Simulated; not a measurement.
# V2Cl2O2, LDA with spin-orbit coupling: a self-consistent calculation at fixed positions

Program: an electronic-structure code (development build), plane waves with its own PAW datasets. The cell is a known structure type with other elements put in, at an estimated volume. It was generated, and needn't be a real material.

## Input

Lengths are in Å, energies in eV and positions fractional. Keys for the starting density, mixing and convergence are left out.

```yaml
crystal:
  lattice:
    - [3.758582, 0.0, 0.0]
    - [0.0, 3.35198, 0.0]
    - [0.0, 0.0, 7.963433]
  atoms:
    - { symbol: V, position: [0.0, 0.5, 0.122], spin: 2, spin_axis: [0.28583, -0.49279, -0.82186] }
    - { symbol: V, position: [0.5, 0.0, 0.878], spin: 2, spin_axis: [0.28583, -0.49279, -0.82186] }
    - { symbol: Cl, position: [0.0, 0.0, 0.32] }
    - { symbol: Cl, position: [0.5, 0.5, 0.68] }
    - { symbol: O, position: [0.0, 0.0, 0.935] }
    - { symbol: O, position: [0.5, 0.5, 0.065] }
kpoints:
  mp_grid: { grid: [5, 5, 3], shift: [0.0, 0.0, 0.5] }
magnetization:
  noncollinear: true
  spin_orbit: true
scf:
  occupations: { method: fermi_dirac }
hamiltonian:
  pseudopotentials: { kind: paw_fr }
  xc: lda
basis:
  ecutwfc: 420
```

## Result

- Free energy: -8925.0047 eV per cell, -1487.5008 eV per atom (its zero depends on the PAW datasets)
- Energy extrapolated to zero smearing: -8924.9380 eV per cell
- Valence electrons: 52
- k-points at the start of the run: 38
- Spin: spinor wavefunctions
- Total spin moment of the cell: about (4.0, -0.2, -0.3) μB

Electrons near each atom are the smooth valence density's integral over a sphere (radii in Å: V 1.40, Cl 1.28, O 0.95). The spheres may overlap, only waves up to 11 Å⁻¹ are summed, and the values aren't ionic charges. The spin moments are the program's own, under a smooth weight round each atom that overlaps its neighbours', so an atom can show some of a neighbour's spin and they needn't add up to the total.

| Atom | Electrons | Spin moment (x, y, z), μB |
|---|---|---|
| V 1 | 12.64 | 1.67, -0.08, -0.14 |
| V 2 | 12.64 | 1.67, -0.08, -0.14 |
| Cl 3 | 6.26 | 0.06, 0.00, -0.01 |
| Cl 4 | 6.26 | 0.06, 0.00, -0.01 |
| O 5 | 5.69 | 0.25, -0.01, -0.02 |
| O 6 | 5.69 | 0.25, -0.01, -0.02 |

Long-wave Fourier components of the smooth valence density, as its integral over the cell times exp(-iG·r), in electrons:

| h k l | d, Å | Re | Im |
|---|---|---|---|
| 0 0 1 | 7.963 | 22.4 | 0.00 |
| 0 0 2 | 3.982 | 1.62 | 0.00 |
| 1 0 1 | 3.399 | 0.00 | -16.0 |
| 1 0 -1 | 3.399 | 0.00 | 16.0 |
| 0 1 1 | 3.089 | 0.00 | 8.68 |
| 0 1 -1 | 3.089 | 0.00 | -8.68 |
| 1 0 2 | 2.733 | 0.00 | -4.86 |
| 1 0 -2 | 2.733 | 0.00 | 4.86 |
| 0 0 3 | 2.655 | -1.86 | 0.00 |
| 0 1 2 | 2.564 | 0.00 | 24.5 |
| 0 1 -2 | 2.564 | 0.00 | -24.5 |
| 1 1 0 | 2.502 | -1.54 | 0.00 |
| 1 -1 0 | 2.502 | -1.54 | 0.00 |
| 1 1 1 | 2.387 | -5.04 | 0.00 |

This state isn't known to be the ground state.
